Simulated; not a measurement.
# VO3Ca, PBE: a self-consistent calculation at fixed positions

Program: an electronic-structure code (development build), plane waves with its own PAW datasets. The cell is a known structure type with other elements put in, at an estimated volume. It was generated, and needn't be a real material.

## Input

Lengths are in Å, energies in eV and positions fractional. Keys for the starting density, mixing and convergence are left out.

```yaml
crystal:
  lattice:
    - [3.9275548, 0.0, 0.0]
    - [0.0, 3.9275548, 0.0]
    - [0.0, 0.0, 3.9275548]
  atoms:
    - { symbol: V, position: [0.0, 0.0, 0.0], spin: 1.0 }
    - { symbol: O, position: [0.5, 0.0, 0.0] }
    - { symbol: O, position: [0.0, 0.5, 0.0] }
    - { symbol: O, position: [0.0, 0.0, 0.5] }
    - { symbol: Ca, position: [0.5, 0.5, 0.5] }
kpoints:
  mp_grid: { grid: [5, 5, 5], shift: [0.5, 0.5, 0.5] }
magnetization:
  spin_polarized: true
scf:
  occupations: { method: fermi_dirac }
hamiltonian:
  pseudopotentials: { kind: paw }
  xc: pbe
basis:
  ecutwfc: 420
```

## Result

- Free energy: -6437.4858 eV per cell, -1287.4972 eV per atom (its zero depends on the PAW datasets)
- Energy extrapolated to zero smearing: -6437.4708 eV per cell
- Valence electrons: 41
- k-points at the start of the run: 10
- Spin: collinear, with every site's spin moment under 0.01 μB

Electrons near each atom are the smooth valence density's integral over a sphere (radii in Å: V 1.40, O 0.95, Ca 1.40). The spheres may overlap, only waves up to 11 Å⁻¹ are summed, and the values aren't ionic charges.

| Atom | Electrons |
|---|---|
| V 1 | 13.08 |
| O 2 | 5.67 |
| O 3 | 5.67 |
| O 4 | 5.67 |
| Ca 5 | 8.30 |

Long-wave Fourier components of the smooth valence density, as the integral over the cell of the density times exp(-iG·r), in electrons:

| h k l | d, Å | Re | Im |
|---|---|---|---|
| 0 0 1 | 3.928 | 7.99 | 0.00 |
| 0 1 0 | 3.928 | 7.99 | 0.00 |
| 1 0 0 | 3.928 | 7.99 | 0.00 |
| 0 1 1 | 2.777 | 8.67 | 0.00 |
| 0 1 -1 | 2.777 | 8.67 | 0.00 |
| 1 0 1 | 2.777 | 8.67 | 0.00 |
| 1 0 -1 | 2.777 | 8.67 | 0.00 |
| 1 1 0 | 2.777 | 8.67 | 0.00 |
| 1 -1 0 | 2.777 | 8.67 | 0.00 |
| 1 1 1 | 2.268 | -8.36 | 0.00 |
| 1 1 -1 | 2.268 | -8.36 | 0.00 |
| 1 -1 1 | 2.268 | -8.36 | 0.00 |
| 1 -1 -1 | 2.268 | -8.36 | 0.00 |
| 0 0 2 | 1.964 | 17.8 | 0.00 |

This state isn't known to be the ground state.
